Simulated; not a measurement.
# S2KCr, r2SCANh: a self-consistent calculation at fixed positions

Program: an electronic-structure code (development build), plane waves with its own PAW datasets. The cell matches entry 1538538 of the Crystallography Open Database, at 0.992 times its volume per atom.

## Input

Lengths are in Å, energies in eV and positions fractional. Keys for the starting density, mixing and convergence are left out.

```yaml
crystal:
  lattice:
    - [1.8040939, 1.04159745, 7.03420099]
    - [-1.8040939, 1.04159745, 7.03420099]
    - [0.0, -2.08318493, 7.03420099]
  atoms:
    - { symbol: S, position: [0.276, 0.276, 0.276] }
    - { symbol: S, position: [0.724, 0.724, 0.724] }
    - { symbol: K, position: [0.5, 0.5, 0.5] }
    - { symbol: Cr, position: [0.0, 0.0, 0.0], spin: 3.0 }
kpoints:
  mp_grid: { grid: [4, 4, 4], shift: [0, 0, 0] }
magnetization:
  spin_polarized: true
scf:
  occupations: { method: cold, width: 0.1854 }
hamiltonian:
  pseudopotentials: { kind: paw }
  xc: r2scanh
basis:
  ecutwfc: 500
```

## Result

The hybrid ran on the mesh above. Its free energy and density were then corrected to a 6×6×6 mesh, by adding the change that an r2SCAN run showed between the two meshes.

- Free energy: -6741.0424 eV per cell, -1685.2606 eV per atom (its zero depends on the PAW datasets)
- Valence electrons: 35
- k-points at the start of the run: 13
- Spin: collinear
- Total spin moment of the cell: about 3.0 μB

Electrons near each atom are the smooth valence density's integral over a sphere (radii in Å: S 1.32, K 1.40, Cr 1.40). The spheres may overlap, only waves up to 11 Å⁻¹ are summed, and the values aren't ionic charges. The spin moments are the program's own, from other spheres that don't overlap.

| Atom | Electrons | Spin moment, μB |
|---|---|---|
| S 1 | 5.50 | -0.07 |
| S 2 | 5.50 | -0.07 |
| K 3 | 7.89 | 0.00 |
| Cr 4 | 13.37 | 2.83 |

Long-wave Fourier components of the smooth valence density, as its integral over the cell times exp(-iG·r), in electrons:

| h k l | d, Å | Re | Im |
|---|---|---|---|
| 1 1 1 | 7.034 | 9.92 | 0.00 |
| 2 2 2 | 3.517 | 12.0 | 0.00 |
| 0 0 1 | 3.091 | 3.40 | 0.00 |
| 0 1 0 | 3.091 | 3.40 | 0.00 |
| 1 0 0 | 3.091 | 3.40 | 0.00 |
| 0 1 1 | 2.996 | 9.27 | 0.00 |
| 1 1 0 | 2.996 | 9.27 | 0.00 |
| 1 0 1 | 2.996 | 9.27 | 0.00 |
| 1 1 2 | 2.689 | 16.6 | 0.00 |
| 1 2 1 | 2.689 | 16.6 | 0.00 |
| 2 1 1 | 2.689 | 16.6 | 0.00 |
| 1 2 2 | 2.511 | 1.38 | 0.00 |
| 2 1 2 | 2.511 | 1.38 | 0.00 |
| 2 2 1 | 2.511 | 1.38 | 0.00 |

This state isn't known to be the ground state. A hybrid can settle in a wrong state on a partly filled d or f shell, so these values are doubtful.
